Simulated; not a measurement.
# Pt4Ho2, ωPBEh: a self-consistent calculation at fixed positions

Program: an electronic-structure code (development build), plane waves with its own PAW datasets. The cell matches entry 1537883 of the Crystallography Open Database, at 0.961 times its volume per atom.

## Input

Lengths are in Å, energies in eV and positions fractional. Keys for the starting density, mixing and convergence are left out.

```yaml
crystal:
  lattice:
    - [0.0, 3.74351171, 3.74351171]
    - [3.74351171, 0.0, 3.74351171]
    - [3.74351171, 3.74351171, 0.0]
  atoms:
    - { symbol: Pt, position: [0.625, 0.625, 0.625] }
    - { symbol: Pt, position: [0.125, 0.625, 0.625] }
    - { symbol: Pt, position: [0.625, 0.625, 0.125] }
    - { symbol: Pt, position: [0.625, 0.125, 0.625] }
    - { symbol: Ho, position: [0.0, 0.0, 0.0], spin: 4.0 }
    - { symbol: Ho, position: [0.25, 0.25, 0.25], spin: 4.0 }
kpoints:
  mp_grid: { grid: [4, 4, 4], shift: [0, 0, 0] }
magnetization:
  spin_polarized: true
scf:
  occupations: { method: fermi_dirac }
hamiltonian:
  pseudopotentials: { kind: paw }
  xc: wpbeh
basis:
  ecutwfc: 420
```

## Result

- Free energy: -72687.0861 eV per cell, -12114.5143 eV per atom (its zero depends on the PAW datasets)
- Energy extrapolated to zero smearing: -72687.0515 eV per cell
- Valence electrons: 114
- k-points at the start of the run: 8
- Spin: collinear
- Total spin moment of the cell: about 8.2 μB

Electrons near each atom are the smooth valence density's integral over a sphere (radii in Å: Pt 1.40, Ho 1.40). The spheres may overlap, only waves up to 11 Å⁻¹ are summed, and the values aren't ionic charges. The spin moments are the program's own, from other spheres that don't overlap.

| Atom | Electrons | Spin moment, μB |
|---|---|---|
| Pt 1 | 17.33 | -0.02 |
| Pt 2 | 17.33 | -0.02 |
| Pt 3 | 17.33 | -0.02 |
| Pt 4 | 17.33 | -0.02 |
| Ho 5 | 18.82 | 4.07 |
| Ho 6 | 18.82 | 4.07 |

Long-wave Fourier components of the smooth valence density, as its integral over the cell times exp(-iG·r), in electrons:

| h k l | d, Å | Re | Im |
|---|---|---|---|
| 0 1 0 | 4.323 | -3.43 | 3.43 |
| 1 0 0 | 4.323 | -3.43 | 3.43 |
| 0 0 1 | 4.323 | -3.43 | 3.43 |
| 1 1 1 | 4.323 | -3.43 | -3.43 |
| 1 -1 0 | 2.647 | 24.2 | 0.00 |
| 0 1 -1 | 2.647 | 24.2 | 0.00 |
| 1 0 -1 | 2.647 | 24.2 | 0.00 |
| 1 2 1 | 2.647 | 24.2 | 0.00 |
| 2 1 1 | 2.647 | 24.2 | 0.00 |
| 1 1 2 | 2.647 | 24.2 | 0.00 |
| 0 2 1 | 2.257 | 21.5 | 21.5 |
| 2 0 1 | 2.257 | 21.5 | 21.5 |
| 1 1 -1 | 2.257 | 21.5 | -21.5 |
| 1 2 0 | 2.257 | 21.5 | 21.5 |

This state isn't known to be the ground state. A hybrid can settle in a wrong state on a partly filled d or f shell, so these values are doubtful.
